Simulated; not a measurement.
# Hg2I2, r2SCAN: a self-consistent calculation at fixed positions

Program: an electronic-structure code (development build), plane waves with its own PAW datasets. The cell matches entry 9008980 of the Crystallography Open Database, at 0.987 times its volume per atom.

## Input

Lengths are in Å, energies in eV and positions fractional. Keys for the starting density, mixing and convergence are left out.

```yaml
crystal:
  lattice:
    - [-2.4560316, 2.4560316, 5.79181341]
    - [2.4560316, -2.4560316, 5.79181341]
    - [2.4560316, 2.4560316, -5.79181341]
  atoms:
    - { symbol: Hg, position: [0.116, 0.116, 0.0] }
    - { symbol: Hg, position: [0.884, 0.884, 0.0] }
    - { symbol: I, position: [0.347, 0.347, 0.0] }
    - { symbol: I, position: [0.653, 0.653, 0.0] }
kpoints:
  mp_grid: { grid: [4, 4, 5], shift: [0.5, 0.5, 0.5] }
magnetization:
  spin_polarized: false
scf:
  occupations: { method: fermi_dirac, width: 0.0264 }
  lower_state_search: "off"
hamiltonian:
  pseudopotentials: { kind: paw }
  xc: r2scan
basis:
  ecutwfc: 500
```

## Result

- Free energy: -42712.8696 eV per cell, -10678.2174 eV per atom (its zero depends on the PAW datasets)
- Energy extrapolated to zero smearing: -42712.8696 eV per cell
- Valence electrons: 74
- k-points at the start of the run: 26
- Spin: not polarised

Electrons near each atom are the smooth valence density's integral over a sphere (radii in Å: Hg 1.40, I 1.40). The spheres may overlap, only waves up to 11 Å⁻¹ are summed, and the values aren't ionic charges.

| Atom | Electrons |
|---|---|
| Hg 1 | 18.54 |
| Hg 2 | 18.54 |
| I 3 | 15.11 |
| I 4 | 15.11 |

Long-wave Fourier components of the smooth valence density, as its integral over the cell times exp(-iG·r), in electrons:

| h k l | d, Å | Re | Im |
|---|---|---|---|
| 1 1 -1 | 5.792 | -6.05 | 0.00 |
| 0 1 0 | 4.522 | 8.74 | 0.00 |
| 0 1 -1 | 4.522 | 8.74 | 0.00 |
| 1 0 0 | 4.522 | 8.74 | 0.00 |
| 1 0 -1 | 4.522 | 8.74 | 0.00 |
| 0 0 1 | 3.473 | 50.4 | 0.00 |
| 1 -1 0 | 3.473 | 50.4 | 0.00 |
| 2 1 -2 | 3.036 | 5.33 | 0.00 |
| 1 2 -2 | 3.036 | 5.33 | 0.00 |
| 1 2 -1 | 3.036 | 5.33 | 0.00 |
| 2 1 -1 | 3.036 | 5.33 | 0.00 |
| 0 2 -1 | 2.979 | -4.08 | 0.00 |
| 1 1 0 | 2.979 | -4.08 | 0.00 |
| 1 1 -2 | 2.979 | -4.08 | 0.00 |

This state isn't known to be the ground state.
